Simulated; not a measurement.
# Mo6Pt2, PBEsol: a self-consistent calculation at fixed positions

Program: an electronic-structure code (development build), plane waves with its own PAW datasets. The cell is a known structure type with other elements put in, at an estimated volume. It was generated, and needn't be a real material.

## Input

Lengths are in Å, energies in eV and positions fractional. Keys for the starting density, mixing and convergence are left out.

```yaml
crystal:
  lattice:
    - [4.803543, 0.0, 0.0]
    - [0.0, 4.803543, 0.0]
    - [0.0, 0.0, 4.803543]
  atoms:
    - { symbol: Mo, position: [0.25, 0.0, 0.5], spin: 2, spin_axis: [-0.78752, -0.61629, -0.00279] }
    - { symbol: Mo, position: [0.5, 0.75, 0.0], spin: 2, spin_axis: [0.19398, -0.50655, 0.84011] }
    - { symbol: Mo, position: [0.75, 0.0, 0.5], spin: 2, spin_axis: [-0.41308, -0.7885, -0.45568] }
    - { symbol: Mo, position: [0.5, 0.25, 0.0], spin: 2, spin_axis: [0.90492, -0.42126, -0.06045] }
    - { symbol: Mo, position: [0.0, 0.5, 0.75], spin: 2, spin_axis: [-0.00546, 0.31795, 0.94809] }
    - { symbol: Mo, position: [0.0, 0.5, 0.25], spin: 2, spin_axis: [-0.8558, 0.18626, 0.48261] }
    - { symbol: Pt, position: [0.0, 0.0, 0.0] }
    - { symbol: Pt, position: [0.5, 0.5, 0.5] }
kpoints:
  mp_grid: { grid: [4, 4, 4], shift: [0.0, 0.0, 0.0] }
magnetization:
  noncollinear: true
  spin_orbit: false
scf:
  occupations: { method: fermi_dirac }
hamiltonian:
  pseudopotentials: { kind: paw }
  xc: pbesol
basis:
  ecutwfc: 420
```

## Result

- Free energy: -54152.0928 eV per cell, -6769.0116 eV per atom (its zero depends on the PAW datasets)
- Energy extrapolated to zero smearing: -54151.9524 eV per cell
- Valence electrons: 120
- k-points at the start of the run: 64
- Spin: spinor wavefunctions, with every site's spin moment under 0.01 μB

Electrons near each atom are the smooth valence density's integral over a sphere (radii in Å: Mo 1.40, Pt 1.40). The spheres may overlap, only waves up to 11 Å⁻¹ are summed, and the values aren't ionic charges.

| Atom | Electrons |
|---|---|
| Mo 1 | 13.23 |
| Mo 2 | 13.23 |
| Mo 3 | 13.23 |
| Mo 4 | 13.23 |
| Mo 5 | 13.23 |
| Mo 6 | 13.23 |
| Pt 7 | 17.61 |
| Pt 8 | 17.61 |

Long-wave Fourier components of the smooth valence density, as its integral over the cell times exp(-iG·r), in electrons:

| h k l | d, Å | Re | Im |
|---|---|---|---|
| 0 1 1 | 3.397 | 6.59 | 0.00 |
| 0 1 -1 | 3.397 | 6.59 | 0.00 |
| 1 0 1 | 3.397 | 6.59 | 0.00 |
| 1 0 -1 | 3.397 | 6.59 | 0.00 |
| 1 1 0 | 3.397 | 6.59 | 0.00 |
| 1 -1 0 | 3.397 | 6.59 | 0.00 |
| 0 0 2 | 2.402 | 28.6 | 0.00 |
| 0 2 0 | 2.402 | 28.6 | 0.00 |
| 2 0 0 | 2.402 | 28.6 | 0.00 |
| 0 1 2 | 2.148 | 19.6 | 0.00 |
| 0 1 -2 | 2.148 | 19.6 | 0.00 |
| 0 2 1 | 2.148 | -19.6 | 0.00 |
| 0 2 -1 | 2.148 | -19.6 | 0.00 |
| 1 0 2 | 2.148 | -19.6 | 0.00 |

This state isn't known to be the ground state.
